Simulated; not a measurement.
# H4PtNa2, r2SCAN: a self-consistent calculation at fixed positions

Program: an electronic-structure code (development build), plane waves with its own PAW datasets. The cell is strained, with displaced atoms. It was generated, and needn't be a real material.

## Input

Lengths are in Å, energies in eV and positions fractional. Keys for the starting density, mixing and convergence are left out.

```yaml
crystal:
  lattice:
    - [-2.524737, 2.543531, 3.351882]
    - [2.531757, -2.564004, 3.373189]
    - [2.548754, 2.58802, -3.367749]
  atoms:
    - { symbol: H, position: [0.209585, 0.204294, 0.407973] }
    - { symbol: H, position: [0.234148, 0.781851, 0.993311] }
    - { symbol: H, position: [0.760134, 0.754864, 0.518352] }
    - { symbol: H, position: [0.790709, 0.232063, 0.991798] }
    - { symbol: Pt, position: [0.987306, 0.966144, 0.979532] }
    - { symbol: Na, position: [0.744673, 0.247377, 0.497737] }
    - { symbol: Na, position: [0.233099, 0.75126, 0.505171] }
kpoints:
  mp_grid: { grid: [5, 5, 5], shift: [0.0, 0.5, 0.5] }
magnetization:
  spin_polarized: false
scf:
  occupations: { method: cold, width: 0.1086 }
  lower_state_search: "off"
hamiltonian:
  pseudopotentials: { kind: paw }
  xc: r2scan
basis:
  ecutwfc: 500
```

## Result

- Free energy: -15580.6558 eV per cell, -2225.8080 eV per atom (its zero depends on the PAW datasets)
- Energy extrapolated to zero smearing: -15580.6558 eV per cell
- Valence electrons: 40
- k-points at the start of the run: 63
- Spin: not polarised

Electrons near each atom are the smooth valence density's integral over a sphere (radii in Å: H 0.66, Pt 1.40, Na 1.40). The spheres may overlap, only waves up to 11 Å⁻¹ are summed, and the values aren't ionic charges.

| Atom | Electrons |
|---|---|
| H 1 | 0.77 |
| H 2 | 0.77 |
| H 3 | 0.71 |
| H 4 | 0.71 |
| Pt 5 | 17.53 |
| Na 6 | 8.29 |
| Na 7 | 8.30 |

Long-wave Fourier components of the smooth valence density, as the integral over the cell of the density times exp(-iG·r), in electrons:

| h k l | d, Å | Re | Im |
|---|---|---|---|
| 0 1 -1 | 4.092 | 14.3 | 1.07 |
| 1 0 0 | 4.067 | 14.7 | 1.13 |
| 0 1 0 | 4.058 | 14.0 | 2.90 |
| 1 0 -1 | 4.049 | 13.3 | -0.84 |
| 0 0 1 | 3.627 | -1.62 | 1.47 |
| 1 -1 0 | 3.593 | -1.68 | -2.64 |
| 1 1 -1 | 3.362 | 1.06 | 0.57 |
| 1 -1 1 | 2.566 | 19.3 | 0.39 |
| 1 -1 -1 | 2.540 | 18.8 | -1.01 |
| 1 1 -2 | 2.469 | 20.9 | 1.44 |
| 1 1 0 | 2.462 | 20.5 | 3.01 |
| 0 2 -1 | 2.462 | 20.5 | 2.93 |
| 2 0 -1 | 2.448 | 20.6 | 2.19 |
| 0 1 -2 | 2.178 | 6.51 | -0.16 |

This state isn't known to be the ground state.
